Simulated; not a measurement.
# Al2Ag2Te4, PBE: a self-consistent calculation at fixed positions

Program: an electronic-structure code (development build), plane waves with its own PAW datasets. The cell is strained, with displaced atoms. It was generated, and needn't be a real material.

## Input

Lengths are in Å, energies in eV and positions fractional. Keys for the starting density, mixing and convergence are left out.

```yaml
crystal:
  lattice:
    - [0.069018, 6.3326, 0.121352]
    - [6.053579, 0.069018, -0.119618]
    - [3.173678, 3.086801, -5.685185]
  atoms:
    - { symbol: Al, position: [0.467922, 0.52704, 0.966481] }
    - { symbol: Al, position: [0.264417, 0.727548, 0.47144] }
    - { symbol: Ag, position: [0.008283, 0.998199, 0.011602] }
    - { symbol: Ag, position: [0.735743, 0.284323, 0.508051] }
    - { symbol: Te, position: [0.349748, 0.414778, 0.754155] }
    - { symbol: Te, position: [0.621207, 0.118849, 0.260919] }
    - { symbol: Te, position: [0.870427, 0.875145, 0.805445] }
    - { symbol: Te, position: [0.17104, 0.674333, 0.228324] }
kpoints:
  mp_grid: { grid: [3, 4, 3], shift: [0.0, 0.0, 0.5] }
magnetization:
  spin_polarized: false
scf:
  occupations: { method: fermi_dirac, width: 0.1229 }
  lower_state_search: "off"
hamiltonian:
  pseudopotentials: { kind: paw }
  xc: pbe
basis:
  ecutwfc: 420
```

## Result

- Free energy: -44174.4137 eV per cell, -5521.8017 eV per atom (its zero depends on the PAW datasets)
- Energy extrapolated to zero smearing: -44174.4122 eV per cell
- Valence electrons: 108
- k-points at the start of the run: 19
- Spin: not polarised

Electrons near each atom are the smooth valence density's integral over a sphere (radii in Å: Al 1.40, Ag 1.40, Te 1.40). The spheres may overlap, only waves up to 11 Å⁻¹ are summed, and the values aren't ionic charges.

| Atom | Electrons |
|---|---|
| Al 1 | 2.23 |
| Al 2 | 2.56 |
| Ag 3 | 18.52 |
| Ag 4 | 18.07 |
| Te 5 | 14.52 |
| Te 6 | 14.20 |
| Te 7 | 14.26 |
| Te 8 | 14.55 |

Long-wave Fourier components of the smooth valence density, as the integral over the cell of the density times exp(-iG·r), in electrons:

| h k l | d, Å | Re | Im |
|---|---|---|---|
| 0 0 1 | 5.679 | 5.76 | -0.98 |
| 1 0 0 | 5.624 | 11.3 | 10.1 |
| 1 0 1 | 5.436 | 19.0 | -12.6 |
| 0 1 1 | 5.430 | 21.7 | 12.2 |
| 0 1 0 | 5.252 | 12.7 | -8.57 |
| 1 1 1 | 4.425 | -0.54 | 0.74 |
| 1 -1 0 | 4.322 | -0.44 | 0.20 |
| 1 -1 -1 | 3.536 | 36.5 | -36.2 |
| 1 1 2 | 3.493 | 16.4 | -44.6 |
| 1 1 0 | 3.488 | 35.3 | 38.2 |
| 1 -1 1 | 3.350 | 26.5 | 41.6 |
| 1 0 -1 | 3.308 | 18.9 | -14.9 |
| 0 1 2 | 3.269 | 7.55 | -9.98 |
| 1 0 2 | 3.193 | 8.47 | 15.7 |

This state isn't known to be the ground state.
